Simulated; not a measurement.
# La4Ni6, a composed functional: a self-consistent calculation at fixed positions

Program: an electronic-structure code (development build), plane waves with its own PAW datasets. The cell is a known structure type with other elements put in, at an estimated volume. It was generated, and needn't be a real material.

## Input

Lengths are in Å, energies in eV and positions fractional. Keys for the starting density, mixing and convergence are left out.

```yaml
crystal:
  lattice:
    - [4.784053, 0.0, 0.0]
    - [2.392027, -5.101479, 0.0]
    - [0.0, 0.0, -7.690171]
  atoms:
    - { symbol: La, position: [0.154, 0.692, 0.593] }
    - { symbol: La, position: [0.346, 0.308, 0.093] }
    - { symbol: La, position: [0.846, 0.308, 0.407] }
    - { symbol: La, position: [0.654, 0.692, 0.907] }
    - { symbol: Ni, position: [0.662, 0.176, 0.75] }
    - { symbol: Ni, position: [0.838, 0.824, 0.25] }
    - { symbol: Ni, position: [0.338, 0.824, 0.25] }
    - { symbol: Ni, position: [0.162, 0.176, 0.75] }
    - { symbol: Ni, position: [0.0, 0.0, 0.0] }
    - { symbol: Ni, position: [0.5, 0.0, 0.5] }
kpoints:
  mp_grid: { grid: [4, 4, 3], shift: [0.0, 0.0, 0.5] }
magnetization:
  spin_polarized: false
scf:
  occupations: { method: fermi_dirac }
  lower_state_search: "off"
hamiltonian:
  pseudopotentials: { kind: paw }
  xc:
    exchange: { pbe: { weight: 1.0, kappa: 0.517, mu: 0.1299 } }
    correlation: pbesol
basis:
  ecutwfc: 420
```

## Result

- Free energy: -59495.2562 eV per cell, -5949.5256 eV per atom (its zero depends on the PAW datasets)
- Energy extrapolated to zero smearing: -59495.1083 eV per cell
- Valence electrons: 152
- k-points at the start of the run: 14
- Spin: not polarised

Electrons near each atom are the smooth valence density's integral over a sphere (radii in Å: La 1.40, Ni 1.38). The spheres may overlap, only waves up to 11 Å⁻¹ are summed, and the values aren't ionic charges.

| Atom | Electrons |
|---|---|
| La 1 | 8.35 |
| La 2 | 8.35 |
| La 3 | 8.35 |
| La 4 | 8.35 |
| Ni 5 | 17.81 |
| Ni 6 | 17.81 |
| Ni 7 | 17.81 |
| Ni 8 | 17.81 |
| Ni 9 | 17.75 |
| Ni 10 | 17.75 |

Long-wave Fourier components of the smooth valence density, as its integral over the cell times exp(-iG·r), in electrons:

| h k l | d, Å | Re | Im |
|---|---|---|---|
| 0 1 0 | 5.101 | 51.0 | 0.00 |
| 0 1 1 | 4.251 | 42.5 | 0.00 |
| 0 1 -1 | 4.251 | -42.5 | 0.00 |
| 0 0 2 | 3.845 | -21.2 | 0.00 |
| 1 0 1 | 3.774 | 19.4 | 0.00 |
| 1 0 -1 | 3.774 | 19.4 | 0.00 |
| 1 1 1 | 3.774 | 19.4 | 0.00 |
| 1 1 -1 | 3.774 | 19.4 | 0.00 |
| 0 1 2 | 3.071 | 0.56 | 0.00 |
| 0 1 -2 | 3.071 | 0.56 | 0.00 |
| 1 0 2 | 2.876 | -11.2 | 0.00 |
| 1 0 -2 | 2.876 | 11.2 | 0.00 |
| 1 1 2 | 2.876 | 11.2 | 0.00 |
| 1 1 -2 | 2.876 | -11.2 | 0.00 |

This state isn't known to be the ground state.
